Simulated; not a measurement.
# Ni2Si2Yb, r2SCAN: a self-consistent calculation at fixed positions

Program: an electronic-structure code (development build), plane waves with its own PAW datasets. The cell is a known structure type with other elements put in, at an estimated volume. It was generated, and needn't be a real material.

## Input

Lengths are in Å, energies in eV and positions fractional. Keys for the starting density, mixing and convergence are left out.

```yaml
crystal:
  lattice:
    - [0.0, 3.981194, 0.0]
    - [3.981194, 0.0, 0.0]
    - [1.990597, 1.990597, -4.785188]
  atoms:
    - { symbol: Ni, position: [0.75, 0.25, 0.5] }
    - { symbol: Ni, position: [0.25, 0.75, 0.5] }
    - { symbol: Si, position: [0.375, 0.375, 0.25] }
    - { symbol: Si, position: [0.625, 0.625, 0.75] }
    - { symbol: Yb, position: [0.0, 0.0, 0.0] }
kpoints:
  mp_grid: { grid: [5, 5, 4], shift: [0.5, 0.5, 0.0] }
magnetization:
  spin_polarized: false
scf:
  occupations: { method: fermi_dirac, width: 0.0253 }
  lower_state_search: "off"
hamiltonian:
  pseudopotentials: { kind: paw }
  xc: r2scan
basis:
  ecutwfc: 500
```

## Result

- Free energy: -26778.3233 eV per cell, -5355.6647 eV per atom (its zero depends on the PAW datasets)
- Energy extrapolated to zero smearing: -26778.3148 eV per cell
- Valence electrons: 68
- k-points at the start of the run: 33
- Spin: not polarised

Electrons near each atom are the smooth valence density's integral over a sphere (radii in Å: Ni 1.38, Si 1.40, Yb 1.40). The spheres may overlap, only waves up to 11 Å⁻¹ are summed, and the values aren't ionic charges.

| Atom | Electrons |
|---|---|
| Ni 1 | 17.96 |
| Ni 2 | 17.96 |
| Si 3 | 3.72 |
| Si 4 | 3.72 |
| Yb 5 | 22.09 |

Long-wave Fourier components of the smooth valence density, as its integral over the cell times exp(-iG·r), in electrons:

| h k l | d, Å | Re | Im |
|---|---|---|---|
| 0 0 1 | 4.785 | -11.8 | 0.00 |
| 0 1 0 | 3.676 | 15.8 | 0.00 |
| 0 1 1 | 3.676 | 15.8 | 0.00 |
| 1 0 0 | 3.676 | 15.8 | 0.00 |
| 1 0 1 | 3.676 | 15.8 | 0.00 |
| 1 1 1 | 2.815 | -8.92 | 0.00 |
| 1 -1 0 | 2.815 | -8.92 | 0.00 |
| 0 1 2 | 2.490 | 15.2 | 0.00 |
| 0 1 -1 | 2.490 | 15.2 | 0.00 |
| 1 0 2 | 2.490 | 15.2 | 0.00 |
| 1 0 -1 | 2.490 | 15.2 | 0.00 |
| 1 1 0 | 2.426 | 38.4 | 0.00 |
| 1 1 2 | 2.426 | 38.4 | 0.00 |
| 1 -1 1 | 2.426 | 38.4 | 0.00 |

This state isn't known to be the ground state.
